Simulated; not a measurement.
# Ta6Sb2, r2SCAN: a self-consistent calculation at fixed positions

Program: an electronic-structure code (development build), plane waves with its own PAW datasets. The cell matches entry 1538657 of the Crystallography Open Database, at 1.006 times its volume per atom.

## Input

Lengths are in Å, energies in eV and positions fractional. Keys for the starting density, mixing and convergence are left out.

```yaml
crystal:
  lattice:
    - [5.275884, 0.0, 0.0]
    - [0.0, 5.275884, 0.0]
    - [0.0, 0.0, 5.275884]
  atoms:
    - { symbol: Ta, position: [0.25, 0.0, 0.5] }
    - { symbol: Ta, position: [0.5, 0.75, 0.0] }
    - { symbol: Ta, position: [0.75, 0.0, 0.5] }
    - { symbol: Ta, position: [0.5, 0.25, 0.0] }
    - { symbol: Ta, position: [0.0, 0.5, 0.75] }
    - { symbol: Ta, position: [0.0, 0.5, 0.25] }
    - { symbol: Sb, position: [0.0, 0.0, 0.0] }
    - { symbol: Sb, position: [0.5, 0.5, 0.5] }
kpoints:
  mp_grid: { grid: [4, 4, 4], shift: [0.5, 0.5, 0.5] }
magnetization:
  spin_polarized: false
scf:
  occupations: { method: gaussian, width: 0.0497 }
  lower_state_search: "off"
hamiltonian:
  pseudopotentials: { kind: paw }
  xc: r2scan
basis:
  ecutwfc: 500
```

## Result

- Free energy: -72665.4871 eV per cell, -9083.1859 eV per atom (its zero depends on the PAW datasets)
- Energy extrapolated to zero smearing: -72665.4871 eV per cell
- Valence electrons: 108
- k-points at the start of the run: 4
- Spin: not polarised

Electrons near each atom are the smooth valence density's integral over a sphere (radii in Å: Ta 1.40, Sb 1.40). The spheres may overlap, only waves up to 11 Å⁻¹ are summed, and the values aren't ionic charges.

| Atom | Electrons |
|---|---|
| Ta 1 | 11.34 |
| Ta 2 | 11.34 |
| Ta 3 | 11.34 |
| Ta 4 | 11.34 |
| Ta 5 | 11.34 |
| Ta 6 | 11.34 |
| Sb 7 | 13.42 |
| Sb 8 | 13.42 |

Long-wave Fourier components of the smooth valence density, as its integral over the cell times exp(-iG·r), in electrons:

| h k l | d, Å | Re | Im |
|---|---|---|---|
| 0 1 1 | 3.731 | 4.22 | 0.00 |
| 0 1 -1 | 3.731 | 4.22 | 0.00 |
| 1 0 1 | 3.731 | 4.22 | 0.00 |
| 1 0 -1 | 3.731 | 4.22 | 0.00 |
| 1 1 0 | 3.731 | 4.22 | 0.00 |
| 1 -1 0 | 3.731 | 4.22 | 0.00 |
| 0 0 2 | 2.638 | 27.1 | 0.00 |
| 0 2 0 | 2.638 | 27.1 | 0.00 |
| 2 0 0 | 2.638 | 27.1 | 0.00 |
| 0 1 2 | 2.359 | 18.5 | 0.00 |
| 0 1 -2 | 2.359 | 18.5 | 0.00 |
| 0 2 1 | 2.359 | -18.5 | 0.00 |
| 0 2 -1 | 2.359 | -18.5 | 0.00 |
| 1 0 2 | 2.359 | -18.5 | 0.00 |

This state isn't known to be the ground state.
